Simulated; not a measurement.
# Sr2Mn2F8, PBE +U: a self-consistent calculation at fixed positions

Program: an electronic-structure code (development build), plane waves with its own PAW datasets. The cell is a known structure type with other elements put in, then strained and with its atoms displaced. It was generated, and needn't be a real material.

## Input

Lengths are in Å, energies in eV and positions fractional. Keys for the starting density, mixing and convergence are left out.

```yaml
crystal:
  lattice:
    - [4.191675, 0.012807, 0.031721]
    - [2.072919, -7.497269, -0.035624]
    - [-0.04512, -0.040923, -5.981227]
  atoms:
    - { symbol: Sr, position: [0.8689, 0.318483, 0.553564] }
    - { symbol: Sr, position: [0.158523, 0.694601, 0.027437] }
    - { symbol: Mn, position: [0.436548, 0.173268, 0.996424] }
    - { symbol: Mn, position: [0.593776, 0.827422, 0.513651] }
    - { symbol: F, position: [0.322878, 0.320839, 0.280217] }
    - { symbol: F, position: [0.655009, 0.67649, 0.782667] }
    - { symbol: F, position: [0.290015, 0.405728, 0.805224] }
    - { symbol: F, position: [0.695597, 0.602509, 0.283456] }
    - { symbol: F, position: [0.460295, 0.081575, 0.649872] }
    - { symbol: F, position: [0.551866, 0.909583, 0.162129] }
    - { symbol: F, position: [0.921837, 0.161229, 0.980939] }
    - { symbol: F, position: [0.093221, 0.840727, 0.468226] }
kpoints:
  mp_grid: { grid: [5, 3, 3], shift: [0.0, 0.0, 0.0] }
magnetization:
  spin_polarized: true
scf:
  occupations: { method: fermi_dirac }
hamiltonian:
  pseudopotentials: { kind: paw }
  xc: pbe
  hubbard:
    projectors: all-electron-ortho-atomic
    sites: [{ species: Mn, l: d, u: 2.6, j: 0.96 }]
basis:
  ecutwfc: 420
```

## Result

- Free energy: -21366.9462 eV per cell, -1780.5789 eV per atom (its zero depends on the PAW datasets)
- Energy extrapolated to zero smearing: -21366.9462 eV per cell
- Valence electrons: 106
- k-points at the start of the run: 23
- Spin: collinear
- Total spin moment of the cell: about 0.0 μB

Electrons near each atom are the smooth valence density's integral over a sphere (radii in Å: Sr 1.40, Mn 1.40, F 0.96). The spheres may overlap, only waves up to 11 Å⁻¹ are summed, and the values aren't ionic charges. The spin moments are the program's own, from other spheres that don't overlap.

| Atom | Electrons | Spin moment, μB |
|---|---|---|
| Sr 1 | 7.92 | 0.00 |
| Sr 2 | 7.93 | 0.00 |
| Mn 3 | 14.19 | -4.09 |
| Mn 4 | 14.25 | 4.01 |
| F 5 | 6.71 | -0.04 |
| F 6 | 6.74 | 0.05 |
| F 7 | 6.72 | -0.04 |
| F 8 | 6.70 | 0.03 |
| F 9 | 6.72 | 0.01 |
| F 10 | 6.71 | -0.01 |
| F 11 | 6.72 | -0.07 |
| F 12 | 6.71 | 0.07 |

Long-wave Fourier components of the smooth valence density, as its integral over the cell times exp(-iG·r), in electrons:

| h k l | d, Å | Re | Im |
|---|---|---|---|
| 0 1 0 | 7.503 | 8.35 | 0.76 |
| 0 0 1 | 5.980 | 1.00 | 1.46 |
| 0 1 1 | 4.708 | 4.61 | -17.1 |
| 0 1 -1 | 4.646 | -6.44 | -16.4 |
| 1 0 0 | 4.043 | -24.4 | 0.67 |
| 1 1 0 | 4.030 | -25.3 | 0.03 |
| 0 2 0 | 3.752 | -24.2 | 0.79 |
| 1 0 -1 | 3.378 | -1.25 | -11.0 |
| 1 1 -1 | 3.359 | 2.46 | 15.5 |
| 1 1 1 | 3.326 | 2.10 | 14.5 |
| 1 0 1 | 3.321 | -0.86 | -12.1 |
| 1 -1 0 | 3.222 | 3.62 | 2.25 |
| 1 2 0 | 3.203 | 6.17 | 2.17 |
| 0 2 1 | 3.198 | 5.12 | -27.7 |

This state isn't known to be the ground state.
